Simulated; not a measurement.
# Zn3PAs, PBE: a self-consistent calculation at fixed positions

Program: an electronic-structure code (development build), plane waves with its own PAW datasets. The cell is a crystal's, with a point defect. It was generated, and needn't be a real material.

## Input

Lengths are in Å, energies in eV and positions fractional. Keys for the starting density, mixing and convergence are left out.

```yaml
crystal:
  lattice:
    - [1.978851, 3.413532, -0.018068]
    - [-2.067053, 3.464455, 0.123402]
    - [-0.23645, 0.101644, 6.649688]
  atoms:
    - { symbol: Zn, position: [0.38197, 0.35946, 0.641813] }
    - { symbol: Zn, position: [0.647498, 0.6138, 0.370973] }
    - { symbol: P, position: [0.37537, 0.294217, 0.221199] }
    - { symbol: As, position: [0.725545, 0.645223, 0.74648] }
    - { symbol: Zn, position: [0.025888, 0.924497, 0.016552] }
kpoints:
  mp_grid: { grid: [5, 5, 3], shift: [0.5, 0.0, 0.5] }
magnetization:
  spin_polarized: false
scf:
  occupations: { method: fermi_dirac }
  lower_state_search: "off"
hamiltonian:
  pseudopotentials: { kind: paw }
  xc: pbe
basis:
  ecutwfc: 420
```

## Result

- Free energy: -15568.7789 eV per cell, -3113.7558 eV per atom (its zero depends on the PAW datasets)
- Energy extrapolated to zero smearing: -15568.7646 eV per cell
- Valence electrons: 56
- k-points at the start of the run: 38
- Spin: not polarised

Electrons near each atom are the smooth valence density's integral over a sphere (radii in Å: Zn 1.40, P 1.39, As 1.40). The spheres may overlap, only waves up to 11 Å⁻¹ are summed, and the values aren't ionic charges.

| Atom | Electrons |
|---|---|
| Zn 1 | 11.48 |
| Zn 2 | 11.36 |
| P 3 | 4.49 |
| As 4 | 14.28 |
| Zn 5 | 10.98 |

Long-wave Fourier components of the smooth valence density, as its integral over the cell times exp(-iG·r), in electrons:

| h k l | d, Å | Re | Im |
|---|---|---|---|
| 0 0 1 | 6.635 | -3.12 | 9.08 |
| 0 1 0 | 3.518 | -12.1 | 9.51 |
| 1 0 0 | 3.446 | -6.53 | 8.86 |
| 1 1 0 | 3.437 | -1.21 | -3.12 |
| 0 0 2 | 3.318 | -6.44 | -2.94 |
| 0 1 1 | 3.211 | 15.2 | -2.52 |
| 1 0 -1 | 3.116 | 17.9 | -0.62 |
| 1 1 1 | 3.089 | 5.32 | -3.36 |
| 1 1 -1 | 3.016 | 12.1 | 10.4 |
| 0 1 -1 | 3.015 | 15.5 | 9.65 |
| 1 0 1 | 3.003 | 13.4 | -5.18 |
| 0 1 2 | 2.511 | 3.59 | -3.66 |
| 1 0 -2 | 2.446 | 21.4 | -7.91 |
| 1 1 2 | 2.423 | 28.2 | 5.32 |

This state isn't known to be the ground state.
